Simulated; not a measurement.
# AuIn3, PBE: a self-consistent calculation at fixed positions

Program: an electronic-structure code (development build), plane waves with its own PAW datasets. The cell is a known structure type with other elements put in, then strained and with its atoms displaced. It was generated, and needn't be a real material.

## Input

Lengths are in Å, energies in eV and positions fractional. Keys for the starting density, mixing and convergence are left out.

```yaml
crystal:
  lattice:
    - [4.762915, 0.011583, 0.059478]
    - [0.011583, 4.770191, -0.044012]
    - [0.059478, -0.044012, 4.745762]
  atoms:
    - { symbol: Au, position: [0.045712, 0.977653, 0.993265] }
    - { symbol: In, position: [0.98898, 0.487671, 0.517989] }
    - { symbol: In, position: [0.429999, 0.923054, 0.512572] }
    - { symbol: In, position: [0.459225, 0.505677, 0.061747] }
kpoints:
  mp_grid: { grid: [4, 4, 4], shift: [0.5, 0.5, 0.5] }
magnetization:
  spin_polarized: false
scf:
  occupations: { method: fermi_dirac }
  lower_state_search: "off"
hamiltonian:
  pseudopotentials: { kind: paw }
  xc: pbe
basis:
  ecutwfc: 420
```

## Result

- Free energy: -29942.5875 eV per cell, -7485.6469 eV per atom (its zero depends on the PAW datasets)
- Energy extrapolated to zero smearing: -29942.5480 eV per cell
- Valence electrons: 58
- k-points at the start of the run: 32
- Spin: not polarised

Electrons near each atom are the smooth valence density's integral over a sphere (radii in Å: Au 1.40, In 1.40). The spheres may overlap, only waves up to 11 Å⁻¹ are summed, and the values aren't ionic charges.

| Atom | Electrons |
|---|---|
| Au 1 | 17.71 |
| In 2 | 11.33 |
| In 3 | 11.38 |
| In 4 | 11.36 |

Long-wave Fourier components of the smooth valence density, as its integral over the cell times exp(-iG·r), in electrons:

| h k l | d, Å | Re | Im |
|---|---|---|---|
| 0 1 0 | 4.769 | 4.12 | 6.47 |
| 1 0 0 | 4.762 | 6.02 | -10.6 |
| 0 0 1 | 4.744 | 4.71 | -1.23 |
| 1 0 1 | 3.404 | 3.81 | 1.25 |
| 0 1 -1 | 3.395 | 6.22 | -4.48 |
| 1 1 0 | 3.379 | 7.68 | -7.90 |
| 1 -1 0 | 3.361 | 3.11 | -2.54 |
| 0 1 1 | 3.333 | 5.77 | 2.18 |
| 1 0 -1 | 3.319 | 4.59 | -6.49 |
| 1 -1 1 | 2.783 | 31.0 | -6.52 |
| 1 1 1 | 2.758 | 29.1 | 3.13 |
| 1 1 -1 | 2.746 | 26.6 | 9.50 |
| 1 -1 -1 | 2.704 | 28.3 | 0.38 |
| 0 2 0 | 2.385 | 24.0 | 7.92 |

This state isn't known to be the ground state.
